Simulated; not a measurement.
# Rb3F6Tl, BLYP: a self-consistent calculation at fixed positions

Program: an electronic-structure code (development build), plane waves with its own PAW datasets. The cell matches entry 1529657 of the Crystallography Open Database, at 0.982 times its volume per atom.

## Input

Lengths are in Å, energies in eV and positions fractional. Keys for the starting density, mixing and convergence are left out.

```yaml
crystal:
  lattice:
    - [0.0, 6.490644, 0.0]
    - [6.490644, 0.0, 0.0]
    - [3.245322, 3.245322, -4.686583]
  atoms:
    - { symbol: Rb, position: [0.5, 0.5, 0.0] }
    - { symbol: F, position: [0.21, 0.21, 0.58] }
    - { symbol: F, position: [0.79, 0.79, 0.42] }
    - { symbol: Rb, position: [0.75, 0.25, 0.5] }
    - { symbol: Rb, position: [0.25, 0.75, 0.5] }
    - { symbol: F, position: [0.0, 0.29, 0.0] }
    - { symbol: F, position: [0.29, 0.0, 0.0] }
    - { symbol: F, position: [0.0, 0.71, 0.0] }
    - { symbol: F, position: [0.71, 0.0, 0.0] }
    - { symbol: Tl, position: [0.0, 0.0, 0.0] }
kpoints:
  mp_grid: { grid: [4, 4, 4], shift: [0.0, 0.0, 0.5] }
magnetization:
  spin_polarized: false
scf:
  occupations: { method: fermi_dirac }
  lower_state_search: "off"
hamiltonian:
  pseudopotentials: { kind: paw }
  xc: blyp
basis:
  ecutwfc: 420
```

## Result

- Free energy: -26177.7328 eV per cell, -2617.7733 eV per atom (its zero depends on the PAW datasets)
- Energy extrapolated to zero smearing: -26177.7328 eV per cell
- Valence electrons: 82
- k-points at the start of the run: 11
- Spin: not polarised

Electrons near each atom are the smooth valence density's integral over a sphere (radii in Å: Rb 1.40, F 0.96, Tl 1.40). The spheres may overlap, only waves up to 11 Å⁻¹ are summed, and the values aren't ionic charges.

| Atom | Electrons |
|---|---|
| Rb 1 | 7.44 |
| F 2 | 6.77 |
| F 3 | 6.77 |
| Rb 4 | 7.48 |
| Rb 5 | 7.48 |
| F 6 | 6.82 |
| F 7 | 6.82 |
| F 8 | 6.82 |
| F 9 | 6.82 |
| Tl 10 | 12.82 |

Long-wave Fourier components of the smooth valence density, as its integral over the cell times exp(-iG·r), in electrons:

| h k l | d, Å | Re | Im |
|---|---|---|---|
| 0 1 0 | 5.336 | 16.8 | 0.00 |
| 0 1 1 | 5.336 | 16.8 | 0.00 |
| 1 0 0 | 5.336 | 16.8 | 0.00 |
| 1 0 1 | 5.336 | 16.8 | 0.00 |
| 0 0 1 | 4.687 | 17.9 | 0.00 |
| 1 1 1 | 4.590 | 9.66 | 0.00 |
| 1 -1 0 | 4.590 | 9.66 | 0.00 |
| 1 1 0 | 3.279 | 5.39 | 0.00 |
| 1 1 2 | 3.279 | 5.39 | 0.00 |
| 1 -1 1 | 3.279 | 5.39 | 0.00 |
| 1 -1 -1 | 3.279 | 5.39 | 0.00 |
| 0 2 1 | 3.245 | 34.4 | 0.00 |
| 2 0 1 | 3.245 | 34.4 | 0.00 |
| 0 1 2 | 2.815 | 3.36 | 0.00 |

This state isn't known to be the ground state.
